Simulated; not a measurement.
# Mg4Tm4, PBE: a self-consistent calculation at fixed positions

Program: an electronic-structure code (development build), plane waves with its own PAW datasets. The cell is strained, with displaced atoms. It was generated, and needn't be a real material.

## Input

Lengths are in Å, energies in eV and positions fractional. Keys for the starting density, mixing and convergence are left out.

```yaml
crystal:
  lattice:
    - [7.644102, -0.054866, 0.034235]
    - [-0.054866, 7.606939, 0.061893]
    - [0.017118, 0.030947, 3.869861]
  atoms:
    - { symbol: Mg, position: [0.003602, 0.985792, 0.960897] }
    - { symbol: Mg, position: [0.984955, 0.488893, 0.047723] }
    - { symbol: Mg, position: [0.509022, 0.005899, 0.023707] }
    - { symbol: Mg, position: [0.494674, 0.523563, 0.021597] }
    - { symbol: Tm, position: [0.244852, 0.259665, 0.475555], spin: 2.0 }
    - { symbol: Tm, position: [0.268395, 0.754267, 0.486396], spin: -2.0 }
    - { symbol: Tm, position: [0.792016, 0.282773, 0.540902], spin: 2.0 }
    - { symbol: Tm, position: [0.738449, 0.751143, 0.546684], spin: -2.0 }
kpoints:
  mp_grid: { grid: [3, 3, 5], shift: [0.0, 0.0, 0.0] }
magnetization:
  spin_polarized: true
scf:
  occupations: { method: fermi_dirac }
hamiltonian:
  pseudopotentials: { kind: paw }
  xc: pbe
basis:
  ecutwfc: 420
```

## Result

- Free energy: -59341.9704 eV per cell, -7417.7463 eV per atom (its zero depends on the PAW datasets)
- Energy extrapolated to zero smearing: -59341.4958 eV per cell
- Valence electrons: 132
- k-points at the start of the run: 23
- Spin: collinear
- Total spin moment of the cell: about 0.0 μB

Electrons near each atom are the smooth valence density's integral over a sphere (radii in Å: Mg 1.40, Tm 1.40). The spheres may overlap, only waves up to 11 Å⁻¹ are summed, and the values aren't ionic charges. The spin moments are the program's own, from other spheres that don't overlap.

| Atom | Electrons | Spin moment, μB |
|---|---|---|
| Mg 1 | 8.90 | 0.00 |
| Mg 2 | 9.00 | 0.00 |
| Mg 3 | 8.88 | 0.00 |
| Mg 4 | 8.96 | 0.00 |
| Tm 5 | 20.79 | 1.30 |
| Tm 6 | 20.81 | -1.30 |
| Tm 7 | 20.83 | 1.29 |
| Tm 8 | 20.81 | -1.31 |

Long-wave Fourier components of the smooth valence density, as its integral over the cell times exp(-iG·r), in electrons:

| h k l | d, Å | Re | Im |
|---|---|---|---|
| 1 0 0 | 7.643 | 2.24 | 0.25 |
| 0 1 0 | 7.606 | -4.87 | 1.70 |
| 1 -1 0 | 5.431 | -0.24 | 6.98 |
| 1 1 0 | 5.353 | -2.24 | -13.7 |
| 0 0 1 | 3.869 | -38.8 | 2.77 |
| 2 0 0 | 3.822 | -36.5 | 10.1 |
| 0 2 0 | 3.803 | -38.2 | 10.1 |
| 0 1 1 | 3.472 | 1.92 | 3.86 |
| 1 0 1 | 3.465 | -14.9 | 4.81 |
| 1 0 -1 | 3.440 | 10.6 | -0.40 |
| 2 -1 0 | 3.435 | -2.24 | -3.63 |
| 0 1 -1 | 3.426 | 5.97 | -2.59 |
| 1 -2 0 | 3.425 | 2.66 | -4.41 |
| 2 1 0 | 3.395 | 9.37 | -5.73 |

This state isn't known to be the ground state. An open f shell has many self-consistent states, and a run often ends in a higher one.
